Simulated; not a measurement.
# Au4Ca12, a composed functional: a self-consistent calculation at fixed positions

Program: an electronic-structure code (development build), plane waves with its own PAW datasets. The cell matches entry 1510066 of the Crystallography Open Database, at 0.962 times its volume per atom.

## Input

Lengths are in Å, energies in eV and positions fractional. Keys for the starting density, mixing and convergence are left out.

```yaml
crystal:
  lattice:
    - [7.69591465, 0.0, 0.0]
    - [0.0, 9.87288602, 0.0]
    - [0.0, 0.0, 6.69381672]
  atoms:
    - { symbol: Au, position: [0.3786, 0.25, 0.9483] }
    - { symbol: Au, position: [0.1214, 0.75, 0.4483] }
    - { symbol: Au, position: [0.8786, 0.25, 0.5517] }
    - { symbol: Au, position: [0.6214, 0.75, 0.0517] }
    - { symbol: Ca, position: [0.038, 0.25, 0.1435] }
    - { symbol: Ca, position: [0.462, 0.75, 0.6435] }
    - { symbol: Ca, position: [0.538, 0.25, 0.3565] }
    - { symbol: Ca, position: [0.962, 0.75, 0.8565] }
    - { symbol: Ca, position: [0.1741, 0.0642, 0.6632] }
    - { symbol: Ca, position: [0.3259, 0.9358, 0.1632] }
    - { symbol: Ca, position: [0.6741, 0.4358, 0.8368] }
    - { symbol: Ca, position: [0.8259, 0.5642, 0.3368] }
    - { symbol: Ca, position: [0.8259, 0.9358, 0.3368] }
    - { symbol: Ca, position: [0.6741, 0.0642, 0.8368] }
    - { symbol: Ca, position: [0.3259, 0.5642, 0.1632] }
    - { symbol: Ca, position: [0.1741, 0.4358, 0.6632] }
kpoints:
  mp_grid: { grid: [3, 2, 3], shift: [0.0, 0.0, 0.5] }
magnetization:
  spin_polarized: false
scf:
  occupations: { method: gaussian, width: 0.1326 }
  lower_state_search: "off"
hamiltonian:
  pseudopotentials: { kind: paw }
  xc:
    exchange: { pbe: { weight: 1.0, kappa: 0.942, mu: 0.1604 } }
    correlation: pbesol
basis:
  ecutwfc: 420
```

## Result

- Free energy: -73953.0394 eV per cell, -4622.0650 eV per atom (its zero depends on the PAW datasets)
- Energy extrapolated to zero smearing: -73952.9527 eV per cell
- Valence electrons: 196
- k-points at the start of the run: 8
- Spin: not polarised

Electrons near each atom are the smooth valence density's integral over a sphere (radii in Å: Au 1.40, Ca 1.40). The spheres may overlap, only waves up to 11 Å⁻¹ are summed, and the values aren't ionic charges.

| Atom | Electrons |
|---|---|
| Au 1 | 17.86 |
| Au 2 | 17.86 |
| Au 3 | 17.86 |
| Au 4 | 17.86 |
| Ca 5 | 8.41 |
| Ca 6 | 8.41 |
| Ca 7 | 8.41 |
| Ca 8 | 8.41 |
| Ca 9 | 8.40 |
| Ca 10 | 8.40 |
| Ca 11 | 8.40 |
| Ca 12 | 8.40 |
| Ca 13 | 8.40 |
| Ca 14 | 8.40 |
| Ca 15 | 8.40 |
| Ca 16 | 8.40 |

Long-wave Fourier components of the smooth valence density, as its integral over the cell times exp(-iG·r), in electrons:

| h k l | d, Å | Re | Im |
|---|---|---|---|
| 0 1 1 | 5.540 | 17.4 | 0.00 |
| 0 1 -1 | 5.540 | -17.4 | 0.00 |
| 1 0 1 | 5.051 | -39.8 | 0.00 |
| 1 0 -1 | 5.051 | -39.8 | 0.00 |
| 0 2 0 | 4.936 | -51.6 | 0.00 |
| 1 1 1 | 4.496 | -33.7 | 0.00 |
| 1 1 -1 | 4.496 | -33.7 | 0.00 |
| 1 -1 1 | 4.496 | 33.7 | 0.00 |
| 1 -1 -1 | 4.496 | 33.7 | 0.00 |
| 2 0 0 | 3.848 | -4.57 | 0.00 |
| 2 1 0 | 3.585 | 25.8 | 0.00 |
| 2 -1 0 | 3.585 | -25.8 | 0.00 |
| 1 2 1 | 3.530 | 13.1 | 0.00 |
| 1 2 -1 | 3.530 | 13.1 | 0.00 |

This state isn't known to be the ground state.
